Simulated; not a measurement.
# Ni2S2Tl, a composed functional: a self-consistent calculation at fixed positions

Program: an electronic-structure code (development build), plane waves with its own PAW datasets. The cell matches entry 1538745 of the Crystallography Open Database, at 1.049 times its volume per atom.

## Input

Lengths are in Å, energies in eV and positions fractional. Keys for the starting density, mixing and convergence are left out.

```yaml
crystal:
  lattice:
    - [0.0, 3.853081, 0.0]
    - [3.853081, 0.0, 0.0]
    - [1.926541, 1.926541, -6.487849]
  atoms:
    - { symbol: Ni, position: [0.75, 0.25, 0.5], spin: 2.0 }
    - { symbol: Ni, position: [0.25, 0.75, 0.5], spin: 2.0 }
    - { symbol: S, position: [0.36, 0.36, 0.28] }
    - { symbol: S, position: [0.64, 0.64, 0.72] }
    - { symbol: Tl, position: [0.0, 0.0, 0.0] }
kpoints:
  mp_grid: { grid: [3, 3, 2], shift: [0, 0, 0] }
magnetization:
  spin_polarized: true
scf:
  occupations: { method: gaussian, width: 0.0239 }
hamiltonian:
  pseudopotentials: { kind: paw }
  xc: { preset: r2scan0, exx: 0.132 }
basis:
  ecutwfc: 500
```

## Result

The hybrid ran on the mesh above. Its free energy and density were then corrected to a 5×5×3 mesh, by adding the change that an r2SCAN run showed between the two meshes.

- Free energy: -24958.0138 eV per cell, -4991.6028 eV per atom (its zero depends on the PAW datasets)
- Valence electrons: 61
- Spin: collinear
- Total spin moment of the cell: about 3.0 μB

Electrons near each atom are the smooth valence density's integral over a sphere (radii in Å: Ni 1.38, S 1.32, Tl 1.40). The spheres may overlap, only waves up to 11 Å⁻¹ are summed, and the values aren't ionic charges. The spin moments are the program's own, from other spheres that don't overlap.

| Atom | Electrons | Spin moment, μB |
|---|---|---|
| Ni 1 | 17.45 | 1.43 |
| Ni 2 | 17.53 | 1.22 |
| S 3 | 5.43 | 0.15 |
| S 4 | 5.43 | 0.15 |
| Tl 5 | 11.18 | 0.01 |

Long-wave Fourier components of the smooth valence density, as its integral over the cell times exp(-iG·r), in electrons:

| h k l | d, Å | Re | Im |
|---|---|---|---|
| 0 0 1 | 6.488 | -24.3 | 0.00 |
| 0 1 0 | 3.694 | 3.81 | 0.07 |
| 0 1 1 | 3.694 | 3.82 | -0.07 |
| 1 0 0 | 3.694 | 3.83 | -0.07 |
| 1 0 1 | 3.694 | 3.81 | 0.07 |
| 0 0 2 | 3.244 | 30.0 | 0.00 |
| 0 1 2 | 2.877 | 10.9 | 0.06 |
| 0 1 -1 | 2.877 | 10.9 | -0.04 |
| 1 0 2 | 2.877 | 10.9 | -0.04 |
| 1 0 -1 | 2.877 | 10.9 | 0.06 |
| 1 1 1 | 2.724 | -15.1 | 0.05 |
| 1 -1 0 | 2.724 | -15.2 | 0.00 |
| 1 1 0 | 2.512 | 29.6 | -0.04 |
| 1 1 2 | 2.512 | 29.6 | -0.04 |

This state isn't known to be the ground state.
